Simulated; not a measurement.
# Al2Fe2O6, RPBE: a self-consistent calculation at fixed positions

Program: an electronic-structure code (development build), plane waves with its own PAW datasets. The cell is a known structure type with other elements put in, at an estimated volume. It was generated, and needn't be a real material.

## Input

Lengths are in Å, energies in eV and positions fractional. Keys for the starting density, mixing and convergence are left out.

```yaml
crystal:
  lattice:
    - [2.53065328, 4.38321911, 0.0]
    - [-2.53065328, 4.38321911, 0.0]
    - [0.0, -2.9221434, 4.2009892]
  atoms:
    - { symbol: Al, position: [0.0, 0.0, 0.0] }
    - { symbol: Al, position: [0.5, 0.5, 0.5] }
    - { symbol: Fe, position: [0.22182, 0.22182, 0.66546] }
    - { symbol: Fe, position: [0.72182, 0.72182, 0.16546] }
    - { symbol: O, position: [0.40214, 0.52234, 0.86092] }
    - { symbol: O, position: [0.93644, 0.40214, 0.86092] }
    - { symbol: O, position: [0.52234, 0.93644, 0.86092] }
    - { symbol: O, position: [0.43644, 0.02234, 0.36092] }
    - { symbol: O, position: [0.02234, 0.90214, 0.36092] }
    - { symbol: O, position: [0.90214, 0.43644, 0.36092] }
kpoints:
  mp_grid: { grid: [4, 4, 4], shift: [0.0, 0.0, 0.5] }
magnetization:
  spin_polarized: false
scf:
  occupations: { method: fermi_dirac }
  lower_state_search: "off"
hamiltonian:
  pseudopotentials: { kind: paw }
  xc: rpbe
basis:
  ecutwfc: 420
```

## Result

- Free energy: -13464.2138 eV per cell, -1346.4214 eV per atom (its zero depends on the PAW datasets)
- Energy extrapolated to zero smearing: -13464.0477 eV per cell
- Valence electrons: 74
- k-points at the start of the run: 10
- Spin: not polarised

Electrons near each atom are the smooth valence density's integral over a sphere (radii in Å: Al 1.40, Fe 1.40, O 0.95). The spheres may overlap, only waves up to 11 Å⁻¹ are summed, and the values aren't ionic charges.

| Atom | Electrons |
|---|---|
| Al 1 | 2.09 |
| Al 2 | 2.09 |
| Fe 3 | 17.96 |
| Fe 4 | 17.96 |
| O 5 | 5.78 |
| O 6 | 5.78 |
| O 7 | 5.78 |
| O 8 | 5.78 |
| O 9 | 5.78 |
| O 10 | 5.78 |

Long-wave Fourier components of the smooth valence density, as its integral over the cell times exp(-iG·r), in electrons:

| h k l | d, Å | Re | Im |
|---|---|---|---|
| 1 0 -1 | 3.598 | -27.7 | 15.1 |
| 1 1 0 | 3.598 | -27.7 | -15.1 |
| 0 1 -1 | 3.598 | -27.7 | 15.1 |
| 1 0 1 | 2.558 | 11.6 | 7.47 |
| 1 1 -2 | 2.558 | 11.6 | -7.47 |
| 0 1 1 | 2.558 | 11.6 | 7.47 |
| 1 2 -1 | 2.531 | 11.9 | 0.00 |
| 1 -1 0 | 2.531 | 11.9 | 0.00 |
| 2 1 -1 | 2.531 | 11.9 | 0.00 |
| 2 1 0 | 2.168 | 7.35 | -6.12 |
| 2 1 -2 | 2.168 | -7.35 | -6.12 |
| 1 2 0 | 2.168 | -7.35 | 6.12 |
| 1 2 -2 | 2.168 | 7.35 | 6.12 |
| 1 -1 1 | 2.168 | -7.35 | 6.12 |

This state isn't known to be the ground state.
